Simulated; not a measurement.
# Sr4Pd3Cl, PBE: a self-consistent calculation at fixed positions

Program: an electronic-structure code (development build), plane waves with its own PAW datasets. The cell is a known structure type with other elements put in, at an estimated volume. It was generated, and needn't be a real material.

## Input

Lengths are in Å, energies in eV and positions fractional. Keys for the starting density, mixing and convergence are left out.

```yaml
crystal:
  lattice:
    - [6.118449, 0.0, 0.0]
    - [0.0, 6.118449, 0.0]
    - [0.0, 0.0, 6.118449]
  atoms:
    - { symbol: Sr, position: [0.0, 0.0, 0.0] }
    - { symbol: Sr, position: [0.5, 0.5, 0.0] }
    - { symbol: Sr, position: [0.5, 0.0, 0.5] }
    - { symbol: Sr, position: [0.0, 0.5, 0.5] }
    - { symbol: Pd, position: [0.0, 0.5, 0.0] }
    - { symbol: Pd, position: [0.0, 0.0, 0.5] }
    - { symbol: Pd, position: [0.5, 0.0, 0.0] }
    - { symbol: Cl, position: [0.5, 0.5, 0.5] }
kpoints:
  mp_grid: { grid: [3, 3, 3], shift: [0.5, 0.5, 0.5] }
magnetization:
  spin_polarized: false
scf:
  occupations: { method: cold, width: 0.0341 }
  lower_state_search: "off"
hamiltonian:
  pseudopotentials: { kind: paw }
  xc: pbe
basis:
  ecutwfc: 420
```

## Result

- Free energy: -36181.6057 eV per cell, -4522.7007 eV per atom (its zero depends on the PAW datasets)
- Energy extrapolated to zero smearing: -36181.6038 eV per cell
- Valence electrons: 101
- k-points at the start of the run: 4
- Spin: not polarised

Electrons near each atom are the smooth valence density's integral over a sphere (radii in Å: Sr 1.40, Pd 1.40, Cl 1.28). The spheres may overlap, only waves up to 11 Å⁻¹ are summed, and the values aren't ionic charges.

| Atom | Electrons |
|---|---|
| Sr 1 | 8.10 |
| Sr 2 | 8.06 |
| Sr 3 | 8.06 |
| Sr 4 | 8.06 |
| Pd 5 | 17.27 |
| Pd 6 | 17.27 |
| Pd 7 | 17.27 |
| Cl 8 | 6.26 |

Long-wave Fourier components of the smooth valence density, as its integral over the cell times exp(-iG·r), in electrons:

| h k l | d, Å | Re | Im |
|---|---|---|---|
| 0 0 1 | 6.118 | 10.4 | 0.00 |
| 0 1 0 | 6.118 | 10.4 | 0.00 |
| 1 0 0 | 6.118 | 10.4 | 0.00 |
| 0 1 1 | 4.326 | -9.56 | 0.00 |
| 0 1 -1 | 4.326 | -9.56 | 0.00 |
| 1 0 1 | 4.326 | -9.56 | 0.00 |
| 1 0 -1 | 4.326 | -9.56 | 0.00 |
| 1 1 0 | 4.326 | -9.56 | 0.00 |
| 1 -1 0 | 4.326 | -9.56 | 0.00 |
| 1 1 1 | 3.533 | -21.7 | 0.00 |
| 1 1 -1 | 3.533 | -21.7 | 0.00 |
| 1 -1 1 | 3.533 | -21.7 | 0.00 |
| 1 -1 -1 | 3.533 | -21.7 | 0.00 |
| 0 0 2 | 3.059 | 58.2 | 0.00 |

This state isn't known to be the ground state.
